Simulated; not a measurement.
# I2F3Cl, a composed functional: a self-consistent calculation at fixed positions

Program: an electronic-structure code (development build), plane waves with its own PAW datasets. The cell is a crystal's, with a point defect. It was generated, and needn't be a real material.

## Input

Lengths are in Å, energies in eV and positions fractional. Keys for the starting density, mixing and convergence are left out.

```yaml
crystal:
  lattice:
    - [4.189079, 0.020663, -0.00935]
    - [0.020663, 4.187519, -0.002991]
    - [-0.015767, -0.005044, 7.021047]
  atoms:
    - { symbol: I, position: [0.240806, 0.312106, 0.211917] }
    - { symbol: I, position: [0.751064, 0.754771, 0.828148] }
    - { symbol: F, position: [0.769569, 0.284022, 0.000983] }
    - { symbol: F, position: [0.273585, 0.746394, 0.983938] }
    - { symbol: Cl, position: [0.255053, 0.257644, 0.63043] }
    - { symbol: F, position: [0.738688, 0.767117, 0.347504] }
kpoints:
  mp_grid: { grid: [4, 4, 3], shift: [0.5, 0.0, 0.5] }
magnetization:
  spin_polarized: false
scf:
  occupations: { method: fermi_dirac, width: 0.0657 }
  lower_state_search: "off"
hamiltonian:
  pseudopotentials: { kind: paw }
  xc: { exchange: pbe, correlation: pbe }
total_charge: -1
basis:
  ecutwfc: 420
```

## Result

- Free energy: -18517.3764 eV per cell, -3086.2294 eV per atom (its zero depends on the PAW datasets)
- Energy extrapolated to zero smearing: -18517.3247 eV per cell
- Valence electrons: 63
- k-points at the start of the run: 24
- Spin: not polarised

Electrons near each atom are the smooth valence density's integral over a sphere (radii in Å: I 1.40, F 0.96, Cl 1.28). The spheres may overlap, only waves up to 11 Å⁻¹ are summed, and the values aren't ionic charges.

| Atom | Electrons |
|---|---|
| I 1 | 14.87 |
| I 2 | 14.91 |
| F 3 | 6.64 |
| F 4 | 6.65 |
| Cl 5 | 6.11 |
| F 6 | 6.57 |

Long-wave Fourier components of the smooth valence density, as its integral over the cell times exp(-iG·r), in electrons:

| h k l | d, Å | Re | Im |
|---|---|---|---|
| 0 0 1 | 7.021 | 15.8 | -1.86 |
| 1 0 0 | 4.189 | 0.06 | 1.48 |
| 0 1 0 | 4.187 | -5.36 | 2.46 |
| 1 0 -1 | 3.604 | 13.0 | 2.68 |
| 0 1 -1 | 3.599 | 10.6 | -1.38 |
| 0 1 1 | 3.594 | -15.3 | 6.28 |
| 1 0 1 | 3.590 | -12.2 | 1.80 |
| 0 0 2 | 3.510 | -7.13 | 6.56 |
| 1 1 0 | 2.976 | -17.8 | 1.62 |
| 1 -1 0 | 2.947 | 16.9 | 5.95 |
| 1 1 -1 | 2.744 | 5.87 | -4.56 |
| 1 1 1 | 2.736 | 11.2 | 1.18 |
| 1 -1 -1 | 2.719 | -13.1 | 3.22 |
| 1 -1 1 | 2.715 | -4.45 | -1.58 |

This state isn't known to be the ground state.
